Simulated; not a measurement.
# Er2Ge2S8K2, r2SCAN: a self-consistent calculation at fixed positions

Program: an electronic-structure code (development build), plane waves with its own PAW datasets. The cell is a known structure type with other elements put in, at an estimated volume. It was generated, and needn't be a real material.

## Input

Lengths are in Å, energies in eV and positions fractional. Keys for the starting density, mixing and convergence are left out.

```yaml
crystal:
  lattice:
    - [6.3777, 0.0, 0.0]
    - [0.0, 6.549191, 0.0]
    - [-2.625107, 0.0, 8.083081]
  atoms:
    - { symbol: Er, position: [0.22959, 0.13737, 0.55137] }
    - { symbol: Er, position: [0.77041, 0.63737, 0.44863] }
    - { symbol: Ge, position: [0.2207, 0.6024, 0.32269] }
    - { symbol: Ge, position: [0.7793, 0.1024, 0.67731] }
    - { symbol: S, position: [0.0145, 0.872, 0.2949] }
    - { symbol: S, position: [0.9855, 0.372, 0.7051] }
    - { symbol: S, position: [0.0279, 0.8633, 0.7226] }
    - { symbol: S, position: [0.9721, 0.3633, 0.2774] }
    - { symbol: S, position: [0.5793, 0.101, 0.8377] }
    - { symbol: S, position: [0.4207, 0.601, 0.1623] }
    - { symbol: S, position: [0.5685, 0.0412, 0.4259] }
    - { symbol: S, position: [0.4315, 0.5412, 0.5741] }
    - { symbol: K, position: [0.2665, 0.117, 0.0638] }
    - { symbol: K, position: [0.7335, 0.617, 0.9362] }
kpoints:
  mp_grid: { grid: [3, 3, 3], shift: [0.0, 0.5, 0.0] }
magnetization:
  spin_polarized: false
scf:
  occupations: { method: gaussian, width: 0.0236 }
  lower_state_search: standard
hamiltonian:
  pseudopotentials: { kind: paw }
  xc: r2scan
basis:
  ecutwfc: 500
```

## Result

- Free energy: -43148.6687 eV per cell, -3082.0478 eV per atom (its zero depends on the PAW datasets)
- Energy extrapolated to zero smearing: -43148.6565 eV per cell
- Valence electrons: 138
- k-points at the start of the run: 10
- Spin: not polarised

Electrons near each atom are the smooth valence density's integral over a sphere (radii in Å: Er 1.40, Ge 1.40, S 1.32, K 1.40). The spheres may overlap, only waves up to 11 Å⁻¹ are summed, and the values aren't ionic charges.

| Atom | Electrons |
|---|---|
| Er 1 | 19.87 |
| Er 2 | 19.87 |
| Ge 3 | 13.66 |
| Ge 4 | 13.66 |
| S 5 | 5.46 |
| S 6 | 5.46 |
| S 7 | 5.44 |
| S 8 | 5.44 |
| S 9 | 5.45 |
| S 10 | 5.45 |
| S 11 | 5.44 |
| S 12 | 5.44 |
| K 13 | 7.83 |
| K 14 | 7.83 |

Long-wave Fourier components of the smooth valence density, as its integral over the cell times exp(-iG·r), in electrons:

| h k l | d, Å | Re | Im |
|---|---|---|---|
| 0 0 1 | 8.083 | -44.1 | 0.00 |
| 1 0 0 | 6.066 | 9.78 | 0.00 |
| 1 0 -1 | 5.785 | 7.79 | 0.00 |
| 0 1 1 | 5.089 | 21.1 | 22.8 |
| 0 1 -1 | 5.089 | -21.1 | -22.8 |
| 1 1 0 | 4.450 | -16.9 | -9.30 |
| 1 -1 0 | 4.450 | 16.9 | -9.30 |
| 1 1 -1 | 4.336 | 10.7 | 1.39 |
| 1 -1 -1 | 4.336 | -10.7 | 1.39 |
| 1 0 1 | 4.261 | -23.0 | 0.00 |
| 0 0 2 | 4.042 | 9.51 | 0.00 |
| 1 0 -2 | 3.978 | 3.27 | 0.00 |
| 1 1 1 | 3.571 | 11.2 | 5.95 |
| 1 -1 1 | 3.571 | -11.2 | 5.95 |

This state isn't known to be the ground state.
